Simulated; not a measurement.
# Mg2Au4O8, r2SCAN: a self-consistent calculation at fixed positions

Program: an electronic-structure code (development build), plane waves with its own PAW datasets. The cell is a known structure type with other elements put in, at an estimated volume. It was generated, and needn't be a real material.

## Input

Lengths are in Å, energies in eV and positions fractional. Keys for the starting density, mixing and convergence are left out.

```yaml
crystal:
  lattice:
    - [0.0, 4.438729, 4.438729]
    - [4.438729, 0.0, 4.438729]
    - [4.438729, 4.438729, 0.0]
  atoms:
    - { symbol: Mg, position: [0.0, 0.0, 0.0] }
    - { symbol: Mg, position: [0.25, 0.25, 0.25] }
    - { symbol: Au, position: [0.625, 0.625, 0.625] }
    - { symbol: Au, position: [0.125, 0.625, 0.625] }
    - { symbol: Au, position: [0.625, 0.625, 0.125] }
    - { symbol: Au, position: [0.625, 0.125, 0.625] }
    - { symbol: O, position: [0.375, 0.375, 0.375] }
    - { symbol: O, position: [0.375, 0.875, 0.875] }
    - { symbol: O, position: [0.375, 0.375, 0.875] }
    - { symbol: O, position: [0.875, 0.375, 0.875] }
    - { symbol: O, position: [0.875, 0.375, 0.375] }
    - { symbol: O, position: [0.875, 0.875, 0.875] }
    - { symbol: O, position: [0.375, 0.875, 0.375] }
    - { symbol: O, position: [0.875, 0.875, 0.375] }
kpoints:
  mp_grid: { grid: [4, 4, 4], shift: [0.0, 0.0, 0.0] }
magnetization:
  spin_polarized: false
scf:
  occupations: { method: gaussian, width: 0.0299 }
  lower_state_search: "off"
hamiltonian:
  pseudopotentials: { kind: paw }
  xc: r2scan
basis:
  ecutwfc: 500
```

## Result

- Free energy: -61040.3030 eV per cell, -4360.0216 eV per atom (its zero depends on the PAW datasets)
- Energy extrapolated to zero smearing: -61040.2979 eV per cell
- Valence electrons: 144
- k-points at the start of the run: 8
- Spin: not polarised

Electrons near each atom are the smooth valence density's integral over a sphere (radii in Å: Mg 1.40, Au 1.40, O 0.95). The spheres may overlap, only waves up to 11 Å⁻¹ are summed, and the values aren't ionic charges.

| Atom | Electrons |
|---|---|
| Mg 1 | 10.03 |
| Mg 2 | 10.03 |
| Au 3 | 17.81 |
| Au 4 | 17.81 |
| Au 5 | 17.81 |
| Au 6 | 17.81 |
| O 7 | 5.61 |
| O 8 | 5.61 |
| O 9 | 5.61 |
| O 10 | 5.61 |
| O 11 | 5.61 |
| O 12 | 5.61 |
| O 13 | 5.61 |
| O 14 | 5.61 |

Long-wave Fourier components of the smooth valence density, as its integral over the cell times exp(-iG·r), in electrons:

| h k l | d, Å | Re | Im |
|---|---|---|---|
| 0 0 1 | 5.125 | -13.7 | 13.7 |
| 0 1 0 | 5.125 | -13.7 | 13.7 |
| 1 0 0 | 5.125 | -13.7 | 13.7 |
| 1 1 1 | 5.125 | -13.7 | -13.7 |
| 0 1 -1 | 3.139 | 14.5 | 0.00 |
| 1 0 -1 | 3.139 | 14.5 | 0.00 |
| 1 1 2 | 3.139 | 14.5 | 0.00 |
| 1 2 1 | 3.139 | 14.5 | 0.00 |
| 1 -1 0 | 3.139 | 14.5 | 0.00 |
| 2 1 1 | 3.139 | 14.5 | 0.00 |
| 0 1 2 | 2.677 | 21.6 | 21.6 |
| 0 2 1 | 2.677 | 21.6 | 21.6 |
| 1 0 2 | 2.677 | 21.6 | 21.6 |
| 1 1 -1 | 2.677 | 21.6 | -21.6 |

This state isn't known to be the ground state.
